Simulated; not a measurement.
# H2Cl2, PBE: a self-consistent calculation at fixed positions

Program: an electronic-structure code (development build), plane waves with its own PAW datasets. The cell matches entry 9016437 of the Crystallography Open Database, at 0.985 times its volume per atom.

## Input

Lengths are in Å, energies in eV and positions fractional. Keys for the starting density, mixing and convergence are left out.

```yaml
crystal:
  lattice:
    - [-2.513755, 0.0, 2.897808]
    - [0.0, -5.345896, 0.0]
    - [2.513755, 0.0, 2.897808]
  atoms:
    - { symbol: H, position: [0.919, 0.83, 0.081] }
    - { symbol: H, position: [0.081, 0.33, 0.919] }
    - { symbol: Cl, position: [0.75, 0.0, 0.25] }
    - { symbol: Cl, position: [0.25, 0.5, 0.75] }
kpoints:
  mp_grid: { grid: [5, 4, 5], shift: [0.0, 0.5, 0.0] }
magnetization:
  spin_polarized: false
scf:
  occupations: { method: fermi_dirac }
  lower_state_search: "off"
hamiltonian:
  pseudopotentials: { kind: paw }
  xc: pbe
basis:
  ecutwfc: 420
```

## Result

- Free energy: -2192.5902 eV per cell, -548.1476 eV per atom (its zero depends on the PAW datasets)
- Energy extrapolated to zero smearing: -2192.5902 eV per cell
- Valence electrons: 16
- k-points at the start of the run: 18
- Spin: not polarised

Electrons near each atom are the smooth valence density's integral over a sphere (radii in Å: H 0.66, Cl 1.28). The spheres may overlap, only waves up to 11 Å⁻¹ are summed, and the values aren't ionic charges.

| Atom | Electrons |
|---|---|
| H 1 | 0.82 |
| H 2 | 0.82 |
| Cl 3 | 6.39 |
| Cl 4 | 6.39 |

Long-wave Fourier components of the smooth valence density, as its integral over the cell times exp(-iG·r), in electrons:

| h k l | d, Å | Re | Im |
|---|---|---|---|
| 0 0 1 | 3.798 | 1.18 | 0.00 |
| 1 0 0 | 3.798 | 1.18 | 0.00 |
| 0 1 1 | 3.096 | 0.54 | -7.59 |
| 0 1 -1 | 3.096 | -0.54 | 7.59 |
| 1 1 0 | 3.096 | -0.54 | 7.59 |
| 1 -1 0 | 3.096 | 0.54 | 7.59 |
| 1 0 1 | 2.898 | 7.53 | 0.00 |
| 0 2 0 | 2.673 | 5.42 | 0.99 |
| 1 0 -1 | 2.514 | -4.78 | 0.00 |
| 1 1 -1 | 2.275 | -0.50 | 0.50 |
| 1 -1 -1 | 2.275 | 0.50 | 0.50 |
| 0 2 1 | 2.186 | -0.32 | 0.48 |
| 0 2 -1 | 2.186 | -0.32 | 0.48 |
| 1 2 0 | 2.186 | -0.32 | 0.48 |

This state isn't known to be the ground state.
